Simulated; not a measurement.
# Li2AgPb, r2SCAN: a self-consistent calculation at fixed positions

Program: an electronic-structure code (development build), plane waves with its own PAW datasets. The cell is a crystal's, with a point defect. It was generated, and needn't be a real material.

## Input

Lengths are in Å, energies in eV and positions fractional. Keys for the starting density, mixing and convergence are left out.

```yaml
crystal:
  lattice:
    - [0.043165, 3.333012, 3.326634]
    - [3.234675, 0.00482, 3.364979]
    - [3.154948, 3.291629, 0.084547]
  atoms:
    - { symbol: Li, position: [0.798175, 0.68854, 0.734613] }
    - { symbol: Ag, position: [0.22992, 0.275271, 0.265538] }
    - { symbol: Pb, position: [0.937123, 0.98293, 0.07906] }
    - { symbol: Li, position: [0.484094, 0.519899, 0.456898] }
kpoints:
  mp_grid: { grid: [5, 5, 5], shift: [0.0, 0.5, 0.5] }
magnetization:
  spin_polarized: false
scf:
  occupations: { method: fermi_dirac }
hamiltonian:
  pseudopotentials: { kind: paw }
  xc: r2scan
basis:
  ecutwfc: 500
```

## Result

- Free energy: -19935.6892 eV per cell, -4983.9223 eV per atom (its zero depends on the PAW datasets)
- Energy extrapolated to zero smearing: -19935.6711 eV per cell
- Valence electrons: 39
- k-points at the start of the run: 63
- Spin: not polarised

Electrons near each atom are the smooth valence density's integral over a sphere (radii in Å: Li 1.40, Ag 1.40, Pb 1.40). The spheres may overlap, only waves up to 11 Å⁻¹ are summed, and the values aren't ionic charges.

| Atom | Electrons |
|---|---|
| Li 1 | 2.86 |
| Ag 2 | 18.21 |
| Pb 3 | 12.25 |
| Li 4 | 2.72 |

Long-wave Fourier components of the smooth valence density, as the integral over the cell of the density times exp(-iG·r), in electrons:

| h k l | d, Å | Re | Im |
|---|---|---|---|
| 1 1 1 | 3.815 | 9.58 | 12.0 |
| 0 1 0 | 3.810 | 4.05 | -11.2 |
| 1 0 0 | 3.747 | 8.88 | -9.07 |
| 0 0 1 | 3.685 | 4.37 | -17.1 |
| 1 0 1 | 3.309 | -5.38 | -0.11 |
| 1 1 0 | 3.301 | -6.24 | 4.20 |
| 0 1 1 | 3.171 | -5.14 | -0.30 |
| 2 1 1 | 2.354 | 18.3 | 2.43 |
| 1 2 1 | 2.332 | 17.9 | -1.22 |
| 0 1 -1 | 2.321 | 17.4 | 2.25 |
| 1 -1 0 | 2.303 | 17.3 | 3.62 |
| 1 1 2 | 2.276 | 17.0 | -3.48 |
| 1 0 -1 | 2.245 | 15.6 | 5.25 |
| 2 2 1 | 2.011 | 0.51 | -5.07 |

This state isn't known to be the ground state.
